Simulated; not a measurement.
# O6Co2Nd2Y2Ru4Si4, PBE: a self-consistent calculation at fixed positions

Program: an electronic-structure code (development build), plane waves with its own PAW datasets. The cell is a stack of two films. It was generated, and needn't be a real material.

## Input

Lengths are in Å, energies in eV and positions fractional. Keys for the starting density, mixing and convergence are left out.

```yaml
crystal:
  lattice:
    - [3.873248, -0.004177, 0.049363]
    - [-0.004177, 3.891396, 0.00359]
    - [0.224864, 0.016355, 17.977162]
  atoms:
    - { symbol: O, position: [0.396197, 0.818745, 0.037203] }
    - { symbol: O, position: [0.365693, 0.815255, 0.22908] }
    - { symbol: O, position: [0.881152, 0.824571, 0.13924] }
    - { symbol: O, position: [0.889933, 0.808007, 0.333962] }
    - { symbol: O, position: [0.404309, 0.309256, 0.141751] }
    - { symbol: O, position: [0.355393, 0.311556, 0.331656] }
    - { symbol: Co, position: [0.372186, 0.830159, 0.141042] }
    - { symbol: Co, position: [0.355761, 0.862165, 0.33698] }
    - { symbol: Nd, position: [0.846625, 0.290377, 0.05078] }
    - { symbol: Nd, position: [0.88905, 0.318902, 0.236315] }
    - { symbol: "Y", position: [0.653693, 0.698425, 0.581191] }
    - { symbol: "Y", position: [0.114974, 0.211325, 0.885243] }
    - { symbol: Ru, position: [0.122307, 0.707485, 0.447685] }
    - { symbol: Ru, position: [0.611064, 0.173707, 0.735854] }
    - { symbol: Ru, position: [0.619918, 0.18701, 0.451702] }
    - { symbol: Ru, position: [0.137256, 0.701805, 0.746782] }
    - { symbol: Si, position: [0.090346, 0.194879, 0.665316] }
    - { symbol: Si, position: [0.62196, 0.66842, 0.958536] }
    - { symbol: Si, position: [0.086952, 0.205876, 0.518832] }
    - { symbol: Si, position: [0.612121, 0.708592, 0.811389] }
kpoints:
  mp_grid: { grid: [5, 5, 1], shift: [0.0, 0.0, 0.5] }
magnetization:
  spin_polarized: false
scf:
  occupations: { method: fermi_dirac }
  lower_state_search: "off"
hamiltonian:
  pseudopotentials: { kind: paw }
  xc: pbe
basis:
  ecutwfc: 420
```

## Result

- Free energy: -62076.1817 eV per cell, -3103.8091 eV per atom (its zero depends on the PAW datasets)
- Energy extrapolated to zero smearing: -62075.4730 eV per cell
- Valence electrons: 200
- k-points at the start of the run: 13
- Spin: not polarised

Electrons near each atom are the smooth valence density's integral over a sphere (radii in Å: O 0.95, Co 1.39, Nd 1.40, Y 1.40, Ru 1.40, Si 1.40). The spheres may overlap, only waves up to 11 Å⁻¹ are summed, and the values aren't ionic charges.

| Atom | Electrons |
|---|---|
| O 1 | 5.77 |
| O 2 | 5.89 |
| O 3 | 5.71 |
| O 4 | 5.65 |
| O 5 | 5.72 |
| O 6 | 5.68 |
| Co 7 | 18.91 |
| Co 8 | 18.00 |
| Nd 9 | 11.80 |
| Nd 10 | 11.46 |
| Y 11 | 8.98 |
| Y 12 | 8.95 |
| Ru 13 | 15.46 |
| Ru 14 | 15.65 |
| Ru 15 | 15.39 |
| Ru 16 | 15.64 |
| Si 17 | 4.01 |
| Si 18 | 4.18 |
| Si 19 | 4.36 |
| Si 20 | 4.29 |

Long-wave Fourier components of the smooth valence density, as its integral over the cell times exp(-iG·r), in electrons:

| h k l | d, Å | Re | Im |
|---|---|---|---|
| 0 0 1 | 17.973 | -9.37 | -29.7 |
| 0 0 2 | 8.986 | -18.5 | -0.48 |
| 0 0 3 | 5.991 | -8.76 | -42.3 |
| 0 0 4 | 4.493 | 6.42 | 6.30 |
| 0 1 0 | 3.891 | 17.0 | 16.7 |
| 1 0 0 | 3.872 | -13.7 | -15.1 |
| 1 0 1 | 3.805 | -11.0 | 9.02 |
| 0 1 1 | 3.805 | 13.2 | -16.5 |
| 0 1 -1 | 3.802 | -14.8 | 3.25 |
| 1 0 -1 | 3.766 | 15.6 | -12.3 |
| 0 0 5 | 3.595 | -15.6 | 19.8 |
| 1 0 2 | 3.589 | 14.3 | 20.1 |
| 0 1 2 | 3.573 | -0.21 | -2.55 |
| 0 1 -2 | 3.568 | -10.4 | -8.52 |

This state isn't known to be the ground state.
